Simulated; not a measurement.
# Ag2S4Ni2, PBE: a self-consistent calculation at fixed positions

Program: an electronic-structure code (development build), plane waves with its own PAW datasets. The cell is a known structure type with other elements put in, then strained and with its atoms displaced. It was generated, and needn't be a real material.

## Input

Lengths are in Å, energies in eV and positions fractional. Keys for the starting density, mixing and convergence are left out.

```yaml
crystal:
  lattice:
    - [-0.061078, 5.657047, 0.010844]
    - [5.688741, -0.061078, -0.05178]
    - [2.860946, 2.788118, -5.188972]
  atoms:
    - { symbol: Ag, position: [0.993666, 0.955551, 0.014671] }
    - { symbol: Ag, position: [0.74003, 0.242148, 0.506508] }
    - { symbol: S, position: [0.391509, 0.356221, 0.756979] }
    - { symbol: S, position: [0.58453, 0.144466, 0.257565] }
    - { symbol: S, position: [0.871381, 0.836866, 0.715467] }
    - { symbol: S, position: [0.12711, 0.637067, 0.292002] }
    - { symbol: Ni, position: [0.5229, 0.525673, 0.985239] }
    - { symbol: Ni, position: [0.243697, 0.763393, 0.493814] }
kpoints:
  mp_grid: { grid: [4, 4, 4], shift: [0.5, 0.0, 0.5] }
magnetization:
  spin_polarized: false
scf:
  occupations: { method: fermi_dirac }
  lower_state_search: "off"
hamiltonian:
  pseudopotentials: { kind: paw }
  xc: pbe
basis:
  ecutwfc: 420
```

## Result

- Free energy: -30468.5472 eV per cell, -3808.5684 eV per atom (its zero depends on the PAW datasets)
- Energy extrapolated to zero smearing: -30468.4125 eV per cell
- Valence electrons: 98
- k-points at the start of the run: 32
- Spin: not polarised

Electrons near each atom are the smooth valence density's integral over a sphere (radii in Å: Ag 1.40, S 1.32, Ni 1.38). The spheres may overlap, only waves up to 11 Å⁻¹ are summed, and the values aren't ionic charges.

| Atom | Electrons |
|---|---|
| Ag 1 | 18.05 |
| Ag 2 | 18.24 |
| S 3 | 5.29 |
| S 4 | 5.32 |
| S 5 | 5.50 |
| S 6 | 5.47 |
| Ni 7 | 17.61 |
| Ni 8 | 17.82 |

Long-wave Fourier components of the smooth valence density, as its integral over the cell times exp(-iG·r), in electrons:

| h k l | d, Å | Re | Im |
|---|---|---|---|
| 0 0 1 | 5.168 | -2.27 | 0.08 |
| 0 1 1 | 5.021 | -1.41 | 2.05 |
| 1 0 0 | 4.969 | -1.24 | 2.48 |
| 1 0 1 | 4.954 | -3.39 | 0.13 |
| 0 1 0 | 4.945 | 1.21 | 7.01 |
| 1 -1 0 | 4.054 | -0.19 | -8.70 |
| 1 1 1 | 3.968 | -0.47 | -3.45 |
| 1 -1 -1 | 3.214 | 54.4 | -11.9 |
| 1 -1 1 | 3.166 | 53.2 | 10.1 |
| 1 1 2 | 3.163 | 53.6 | -9.11 |
| 1 1 0 | 3.132 | 51.2 | 11.7 |
| 0 1 2 | 2.971 | -0.80 | 0.74 |
| 1 0 -1 | 2.947 | 0.48 | 5.61 |
| 1 0 2 | 2.938 | 3.43 | -3.28 |

This state isn't known to be the ground state.
